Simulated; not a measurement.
# Ba3O, PBE: a self-consistent calculation at fixed positions

Program: an electronic-structure code (development build), plane waves with its own PAW datasets. The cell is a crystal's, with a point defect. It was generated, and needn't be a real material.

## Input

Lengths are in Å, energies in eV and positions fractional. Keys for the starting density, mixing and convergence are left out.

```yaml
crystal:
  lattice:
    - [5.371563, -5.8e-05, -3.0e-06]
    - [-5.8e-05, 5.371445, -6.0e-05]
    - [-3.0e-06, -6.0e-05, 5.371424]
  atoms:
    - { symbol: Ba, position: [0.529941, 0.034778, 0.003176] }
    - { symbol: Ba, position: [0.938959, 0.530388, 0.926157] }
    - { symbol: Ba, position: [0.986562, 0.992084, 0.499266] }
    - { symbol: O, position: [0.028679, 0.983596, 0.049876] }
kpoints:
  mp_grid: { grid: [4, 4, 4], shift: [0.0, 0.0, 0.0] }
magnetization:
  spin_polarized: false
scf:
  occupations: { method: tetrahedron }
  lower_state_search: "off"
hamiltonian:
  pseudopotentials: { kind: paw }
  xc: pbe
basis:
  ecutwfc: 420
```

## Result

- Free energy: -18416.8678 eV per cell, -4604.2169 eV per atom (its zero depends on the PAW datasets)
- Valence electrons: 36
- k-points at the start of the run: 36
- Spin: not polarised

Electrons near each atom are the smooth valence density's integral over a sphere (radii in Å: Ba 1.40, O 0.95). The spheres may overlap, only waves up to 11 Å⁻¹ are summed, and the values aren't ionic charges.

| Atom | Electrons |
|---|---|
| Ba 1 | 7.42 |
| Ba 2 | 7.44 |
| Ba 3 | 7.45 |
| O 4 | 5.61 |

Long-wave Fourier components of the smooth valence density, as its integral over the cell times exp(-iG·r), in electrons:

| h k l | d, Å | Re | Im |
|---|---|---|---|
| 1 0 0 | 5.372 | 11.7 | 3.35 |
| 0 1 0 | 5.371 | 12.1 | 0.78 |
| 0 0 1 | 5.371 | 11.2 | 1.08 |
| 1 -1 0 | 3.798 | 0.98 | -4.04 |
| 1 0 -1 | 3.798 | 0.34 | 0.75 |
| 0 1 -1 | 3.798 | 0.90 | 3.87 |
| 1 0 1 | 3.798 | -1.70 | 1.74 |
| 1 1 0 | 3.798 | 0.85 | 1.26 |
| 0 1 1 | 3.798 | 0.29 | -3.75 |
| 1 -1 1 | 3.101 | -5.20 | -5.90 |
| 1 1 -1 | 3.101 | -5.81 | 2.96 |
| 1 -1 -1 | 3.101 | -6.06 | -0.55 |
| 1 1 1 | 3.101 | -5.43 | -2.98 |
| 2 0 0 | 2.686 | 11.3 | -0.10 |

This state isn't known to be the ground state.
